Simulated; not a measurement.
# N8Ti8I8F, r2SCAN: a self-consistent calculation at fixed positions

Program: an electronic-structure code (development build), plane waves with its own PAW datasets. The cell is a crystal's, with a point defect. It was generated, and needn't be a real material.

## Input

Lengths are in Å, energies in eV and positions fractional. Keys for the starting density, mixing and convergence are left out.

```yaml
crystal:
  lattice:
    - [7.824389, -0.086577, 0.041228]
    - [-0.077218, 6.971453, 0.021214]
    - [0.04684, 0.027023, 8.93048]
  atoms:
    - { symbol: "N", position: [0.995643, 0.973835, 0.98638] }
    - { symbol: "N", position: [0.984084, 0.514027, 0.960191] }
    - { symbol: "N", position: [0.512258, 0.507799, 0.965773] }
    - { symbol: "N", position: [0.532416, 0.021164, 0.969388] }
    - { symbol: "N", position: [0.261085, 0.2442, 0.026667] }
    - { symbol: "N", position: [0.240499, 0.759977, 0.023441] }
    - { symbol: "N", position: [0.758659, 0.746051, 0.031308] }
    - { symbol: "N", position: [0.753068, 0.254167, 0.026673] }
    - { symbol: Ti, position: [0.007024, 0.245369, 0.072171] }
    - { symbol: Ti, position: [0.984378, 0.72587, 0.068416] }
    - { symbol: Ti, position: [0.478952, 0.754294, 0.065902] }
    - { symbol: Ti, position: [0.509646, 0.24458, 0.097553] }
    - { symbol: Ti, position: [0.239067, 0.506292, 0.915245] }
    - { symbol: Ti, position: [0.26302, 0.022746, 0.931746] }
    - { symbol: Ti, position: [0.766484, 0.001401, 0.899359] }
    - { symbol: Ti, position: [0.753653, 0.50656, 0.919835] }
    - { symbol: I, position: [0.98903, 0.985643, 0.316347] }
    - { symbol: I, position: [0.996365, 0.47401, 0.310308] }
    - { symbol: I, position: [0.510161, 0.49473, 0.313862] }
    - { symbol: I, position: [0.495711, 0.984604, 0.307493] }
    - { symbol: I, position: [0.251256, 0.262695, 0.668647] }
    - { symbol: I, position: [0.239535, 0.755781, 0.681897] }
    - { symbol: I, position: [0.72524, 0.72927, 0.671281] }
    - { symbol: I, position: [0.752575, 0.252719, 0.690386] }
    - { symbol: F, position: [0.212407, 0.747315, 0.372549] }
kpoints:
  mp_grid: { grid: [3, 3, 2], shift: [0.5, 0.0, 0.0] }
magnetization:
  spin_polarized: false
scf:
  occupations: { method: gaussian, width: 0.0391 }
  lower_state_search: "off"
hamiltonian:
  pseudopotentials: { kind: paw }
  xc: r2scan
basis:
  ecutwfc: 500
```

## Result

- Free energy: -84172.6462 eV per cell, -3366.9058 eV per atom (its zero depends on the PAW datasets)
- Energy extrapolated to zero smearing: -84172.6414 eV per cell
- Valence electrons: 279
- k-points at the start of the run: 10
- Spin: not polarised

Electrons near each atom are the smooth valence density's integral over a sphere (radii in Å: N 1.02, Ti 1.40, I 1.40, F 0.96). The spheres may overlap, only waves up to 11 Å⁻¹ are summed, and the values aren't ionic charges.

| Atom | Electrons |
|---|---|
| N 1 | 5.07 |
| N 2 | 5.24 |
| N 3 | 4.98 |
| N 4 | 5.03 |
| N 5 | 5.16 |
| N 6 | 5.07 |
| N 7 | 5.08 |
| N 8 | 5.00 |
| Ti 9 | 11.39 |
| Ti 10 | 12.48 |
| Ti 11 | 11.52 |
| Ti 12 | 11.52 |
| Ti 13 | 11.29 |
| Ti 14 | 11.70 |
| Ti 15 | 11.50 |
| Ti 16 | 12.06 |
| I 17 | 15.07 |
| I 18 | 15.14 |
| I 19 | 15.19 |
| I 20 | 15.20 |
| I 21 | 15.13 |
| I 22 | 15.14 |
| I 23 | 15.19 |
| I 24 | 15.24 |
| F 25 | 6.66 |

Long-wave Fourier components of the smooth valence density, as the integral over the cell of the density times exp(-iG·r), in electrons:

| h k l | d, Å | Re | Im |
|---|---|---|---|
| 0 0 1 | 8.930 | 59.1 | -4.47 |
| 1 0 0 | 7.823 | 1.96 | -2.96 |
| 0 1 0 | 6.970 | -3.55 | 6.52 |
| 1 0 1 | 5.915 | -3.61 | 5.23 |
| 1 0 -1 | 5.854 | 6.05 | 5.84 |
| 0 1 1 | 5.511 | 3.80 | -6.83 |
| 0 1 -1 | 5.478 | -2.22 | -0.99 |
| 1 -1 0 | 5.262 | -7.86 | -3.12 |
| 1 1 0 | 5.148 | 4.06 | -1.90 |
| 1 -1 1 | 4.538 | -3.32 | 1.58 |
| 1 -1 -1 | 4.529 | 2.56 | -6.67 |
| 1 1 1 | 4.482 | -5.39 | -2.40 |
| 0 0 2 | 4.465 | 1.07 | 4.43 |
| 1 1 -1 | 4.438 | -6.14 | 3.68 |

This state isn't known to be the ground state.
